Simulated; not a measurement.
# SrInHSi, a composed functional: a self-consistent calculation at fixed positions

Program: an electronic-structure code (development build), plane waves with its own PAW datasets. The cell is a known structure type with other elements put in, at an estimated volume, with no exact symmetry. It was generated, and needn't be a real material.

## Input

Lengths are in Å, energies in eV and positions fractional. Keys for the starting density, mixing and convergence are left out.

```yaml
crystal:
  lattice:
    - [2.09819626, 3.76732714, -0.01403526]
    - [-2.26705621, 3.86481774, -0.04611963]
    - [0.03832248, -0.041484, 5.25973622]
  atoms:
    - { symbol: Sr, position: [0.995357, 0.00902, 0.984896] }
    - { symbol: In, position: [0.668753, 0.674582, 0.537278] }
    - { symbol: H, position: [0.677526, 0.674722, 0.902272] }
    - { symbol: Si, position: [0.329315, 0.334707, 0.449101] }
kpoints:
  mp_grid: { grid: [5, 5, 4], shift: [0.5, 0.0, 0.5] }
magnetization:
  spin_polarized: false
scf:
  occupations: { method: fermi_dirac }
  lower_state_search: "off"
hamiltonian:
  pseudopotentials: { kind: paw }
  xc:
    exchange: { pbe: { weight: 1.0, kappa: 0.873, mu: 0.2047 } }
    correlation: pbesol
basis:
  ecutwfc: 420
```

## Result

- Free energy: -9792.6459 eV per cell, -2448.1615 eV per atom (its zero depends on the PAW datasets)
- Energy extrapolated to zero smearing: -9792.6452 eV per cell
- Valence electrons: 28
- k-points at the start of the run: 50
- Spin: not polarised

Electrons near each atom are the smooth valence density's integral over a sphere (radii in Å: Sr 1.40, In 1.40, H 0.66, Si 1.40). The spheres may overlap, only waves up to 11 Å⁻¹ are summed, and the values aren't ionic charges.

| Atom | Electrons |
|---|---|
| Sr 1 | 8.00 |
| In 2 | 11.69 |
| H 3 | 0.66 |
| Si 4 | 3.30 |

Long-wave Fourier components of the smooth valence density, as its integral over the cell times exp(-iG·r), in electrons:

| h k l | d, Å | Re | Im |
|---|---|---|---|
| 0 0 1 | 5.259 | -4.86 | 2.80 |
| 0 1 0 | 3.861 | 0.33 | 6.83 |
| 1 1 0 | 3.813 | -0.69 | -6.71 |
| 1 0 0 | 3.716 | 0.09 | 7.06 |
| 0 1 -1 | 3.143 | 11.0 | -5.14 |
| 1 1 -1 | 3.110 | 6.97 | 5.29 |
| 0 1 1 | 3.082 | 6.14 | -5.81 |
| 1 1 1 | 3.065 | 11.2 | 4.08 |
| 1 0 1 | 3.041 | 6.25 | -5.28 |
| 1 0 -1 | 3.028 | 10.7 | -4.42 |
| 0 0 2 | 2.629 | 10.5 | -1.30 |
| 1 2 0 | 2.240 | 9.19 | -0.97 |
| 0 1 -2 | 2.194 | -1.29 | 2.84 |
| 1 -1 0 | 2.181 | 8.80 | 0.44 |

This state isn't known to be the ground state.
